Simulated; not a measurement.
# Ti2O4, PBE +U: a self-consistent calculation at fixed positions

Program: an electronic-structure code (development build), plane waves with its own PAW datasets. The cell is strained, with displaced atoms. It was generated, and needn't be a real material.

## Input

Lengths are in Å, energies in eV and positions fractional. Keys for the starting density, mixing and convergence are left out.

```yaml
crystal:
  lattice:
    - [0.07358, 3.755915, 0.033955]
    - [3.684695, 0.07358, -0.009332]
    - [1.890881, 1.872017, -4.764144]
  atoms:
    - { symbol: Ti, position: [0.013913, 0.014068, 0.989314], spin: 1.0 }
    - { symbol: Ti, position: [0.774078, 0.27493, 0.484095], spin: 1.0 }
    - { symbol: O, position: [0.208262, 0.186026, 0.583737] }
    - { symbol: O, position: [0.943824, 0.471454, 0.079152] }
    - { symbol: O, position: [0.533953, 0.011781, 0.924763] }
    - { symbol: O, position: [0.77727, 0.831501, 0.407979] }
kpoints:
  mp_grid: { grid: [5, 5, 4], shift: [0.5, 0.5, 0.5] }
magnetization:
  spin_polarized: true
scf:
  occupations: { method: fermi_dirac, width: 0.0132 }
hamiltonian:
  pseudopotentials: { kind: paw }
  xc: pbe
  hubbard:
    sites: [{ species: Ti, l: d, u_eff: 2.07 }]
    projectors: all-electron-ortho-atomic
basis:
  ecutwfc: 420
```

## Result

- Free energy: -7273.4541 eV per cell, -1212.2424 eV per atom (its zero depends on the PAW datasets)
- Energy extrapolated to zero smearing: -7273.4541 eV per cell
- Valence electrons: 48
- k-points at the start of the run: 50
- Spin: collinear, with every site's spin moment under 0.01 μB

Electrons near each atom are the smooth valence density's integral over a sphere (radii in Å: Ti 1.40, O 0.95). The spheres may overlap, only waves up to 11 Å⁻¹ are summed, and the values aren't ionic charges.

| Atom | Electrons |
|---|---|
| Ti 1 | 12.26 |
| Ti 2 | 12.15 |
| O 3 | 5.80 |
| O 4 | 5.84 |
| O 5 | 5.78 |
| O 6 | 5.83 |

Long-wave Fourier components of the smooth valence density, as its integral over the cell times exp(-iG·r), in electrons:

| h k l | d, Å | Re | Im |
|---|---|---|---|
| 0 0 1 | 4.776 | 0.41 | -0.66 |
| 1 0 0 | 3.515 | 11.0 | 9.98 |
| 1 0 1 | 3.472 | 10.8 | -9.74 |
| 0 1 1 | 3.442 | 9.03 | 11.0 |
| 0 1 0 | 3.430 | 10.9 | -9.84 |
| 1 1 1 | 2.682 | 0.11 | -0.13 |
| 1 -1 0 | 2.578 | -0.17 | 0.63 |
| 1 0 -1 | 2.450 | -1.48 | -1.47 |
| 0 1 2 | 2.415 | 1.35 | 0.13 |
| 1 0 2 | 2.406 | -0.06 | 0.70 |
| 0 1 -1 | 2.402 | 1.15 | 0.89 |
| 0 0 2 | 2.388 | 19.2 | 2.01 |
| 1 1 0 | 2.348 | -1.39 | -3.52 |
| 1 1 2 | 2.330 | -1.50 | -1.71 |

This state isn't known to be the ground state.
